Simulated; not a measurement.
# Cs2Au2Cl6, PBE: a self-consistent calculation at fixed positions

Program: an electronic-structure code (development build), plane waves with its own PAW datasets. The cell is strained, with displaced atoms. It was generated, and needn't be a real material.

## Input

Lengths are in Å, energies in eV and positions fractional. Keys for the starting density, mixing and convergence are left out.

```yaml
crystal:
  lattice:
    - [-0.018539, 5.225434, 5.246955]
    - [5.202427, -0.002502, 5.230918]
    - [5.198671, 5.20564, 0.001254]
  atoms:
    - { symbol: Cs, position: [0.226499, 0.228289, 0.292308] }
    - { symbol: Cs, position: [0.724955, 0.791386, 0.726518] }
    - { symbol: Au, position: [0.968214, 0.001792, 0.026119] }
    - { symbol: Au, position: [0.502018, 0.512327, 0.500993] }
    - { symbol: Cl, position: [0.805211, 0.253887, 0.219438] }
    - { symbol: Cl, position: [0.223489, 0.785648, 0.765524] }
    - { symbol: Cl, position: [0.210933, 0.771184, 0.242086] }
    - { symbol: Cl, position: [0.751468, 0.290758, 0.750135] }
    - { symbol: Cl, position: [0.283699, 0.187602, 0.718279] }
    - { symbol: Cl, position: [0.807029, 0.718971, 0.280258] }
kpoints:
  mp_grid: { grid: [3, 3, 3], shift: [0.5, 0.5, 0.5] }
magnetization:
  spin_polarized: false
scf:
  occupations: { method: fermi_dirac }
  lower_state_search: "off"
hamiltonian:
  pseudopotentials: { kind: paw }
  xc: pbe
basis:
  ecutwfc: 420
```

## Result

- Free energy: -44125.5999 eV per cell, -4412.5600 eV per atom (its zero depends on the PAW datasets)
- Energy extrapolated to zero smearing: -44125.5498 eV per cell
- Valence electrons: 98
- k-points at the start of the run: 14
- Spin: not polarised

Electrons near each atom are the smooth valence density's integral over a sphere (radii in Å: Cs 1.40, Au 1.40, Cl 1.28). The spheres may overlap, only waves up to 11 Å⁻¹ are summed, and the values aren't ionic charges.

| Atom | Electrons |
|---|---|
| Cs 1 | 6.70 |
| Cs 2 | 6.70 |
| Au 3 | 17.84 |
| Au 4 | 17.53 |
| Cl 5 | 6.22 |
| Cl 6 | 6.18 |
| Cl 7 | 6.21 |
| Cl 8 | 6.18 |
| Cl 9 | 6.17 |
| Cl 10 | 6.23 |

Long-wave Fourier components of the smooth valence density, as the integral over the cell of the density times exp(-iG·r), in electrons:

| h k l | d, Å | Re | Im |
|---|---|---|---|
| 1 0 0 | 6.050 | 4.89 | 3.06 |
| 0 1 0 | 6.026 | 4.13 | 1.23 |
| 1 1 1 | 6.022 | 6.82 | 1.90 |
| 0 0 1 | 6.020 | -3.30 | -2.29 |
| 1 1 0 | 5.238 | 30.4 | -2.84 |
| 1 0 1 | 5.217 | 30.6 | -5.88 |
| 0 1 1 | 5.210 | 29.9 | -0.53 |
| 2 1 1 | 3.703 | 27.1 | 2.53 |
| 1 0 -1 | 3.699 | 26.5 | 11.0 |
| 1 -1 0 | 3.694 | 25.5 | -2.42 |
| 0 1 -1 | 3.690 | 26.1 | -1.03 |
| 1 2 1 | 3.689 | 27.3 | -4.38 |
| 1 1 2 | 3.679 | 25.1 | -2.04 |
| 2 1 0 | 3.163 | 1.26 | 5.30 |

This state isn't known to be the ground state.
